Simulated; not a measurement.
# I4Tl2Ag2, PBE: a self-consistent calculation at fixed positions

Program: an electronic-structure code (development build), plane waves with its own PAW datasets. The cell is strained, with displaced atoms. It was generated, and needn't be a real material.

## Input

Lengths are in Å, energies in eV and positions fractional. Keys for the starting density, mixing and convergence are left out.

```yaml
crystal:
  lattice:
    - [-4.278005, 4.273364, 3.924572]
    - [4.28098, -4.274801, 3.929377]
    - [4.271859, 4.268655, -3.926137]
  atoms:
    - { symbol: I, position: [0.687082, 0.180129, 0.882443] }
    - { symbol: I, position: [0.189486, 0.332579, 0.520566] }
    - { symbol: I, position: [0.310744, 0.812505, 0.140104] }
    - { symbol: I, position: [0.847457, 0.702278, 0.511363] }
    - { symbol: Tl, position: [0.246678, 0.248861, 0.003404] }
    - { symbol: Tl, position: [0.737883, 0.746104, 0.99584] }
    - { symbol: Ag, position: [0.243013, 0.76225, 0.494605] }
    - { symbol: Ag, position: [0.758464, 0.264198, 0.499461] }
kpoints:
  mp_grid: { grid: [3, 3, 3], shift: [0.5, 0.0, 0.5] }
magnetization:
  spin_polarized: false
scf:
  occupations: { method: fermi_dirac }
  lower_state_search: "off"
hamiltonian:
  pseudopotentials: { kind: paw }
  xc: pbe
basis:
  ecutwfc: 420
```

## Result

- Free energy: -68124.4945 eV per cell, -8515.5618 eV per atom (its zero depends on the PAW datasets)
- Energy extrapolated to zero smearing: -68124.4945 eV per cell
- Valence electrons: 132
- k-points at the start of the run: 14
- Spin: not polarised

Electrons near each atom are the smooth valence density's integral over a sphere (radii in Å: I 1.40, Tl 1.40, Ag 1.40). The spheres may overlap, only waves up to 11 Å⁻¹ are summed, and the values aren't ionic charges.

| Atom | Electrons |
|---|---|
| I 1 | 15.06 |
| I 2 | 15.07 |
| I 3 | 15.07 |
| I 4 | 15.08 |
| Tl 5 | 11.10 |
| Tl 6 | 11.10 |
| Ag 7 | 17.94 |
| Ag 8 | 17.86 |

Long-wave Fourier components of the smooth valence density, as its integral over the cell times exp(-iG·r), in electrons:

| h k l | d, Å | Re | Im |
|---|---|---|---|
| 1 -1 0 | 6.048 | -23.6 | -1.59 |
| 0 0 1 | 6.040 | -21.5 | 0.93 |
| 0 1 0 | 5.787 | -0.14 | 1.54 |
| 1 0 -1 | 5.783 | -3.93 | 1.21 |
| 0 1 -1 | 5.783 | -0.30 | -1.12 |
| 1 0 0 | 5.780 | 3.79 | -1.73 |
| 1 -1 -1 | 4.276 | 16.4 | 0.01 |
| 1 -1 1 | 4.271 | 14.1 | 6.93 |
| 1 1 -1 | 3.927 | 2.10 | 1.49 |
| 1 -2 0 | 3.441 | -32.2 | -2.03 |
| 2 -1 -1 | 3.439 | -30.3 | -0.02 |
| 1 -2 1 | 3.438 | 31.6 | -0.58 |
| 0 1 1 | 3.437 | 30.6 | -3.05 |
| 2 -1 0 | 3.437 | 26.7 | -3.06 |

This state isn't known to be the ground state.
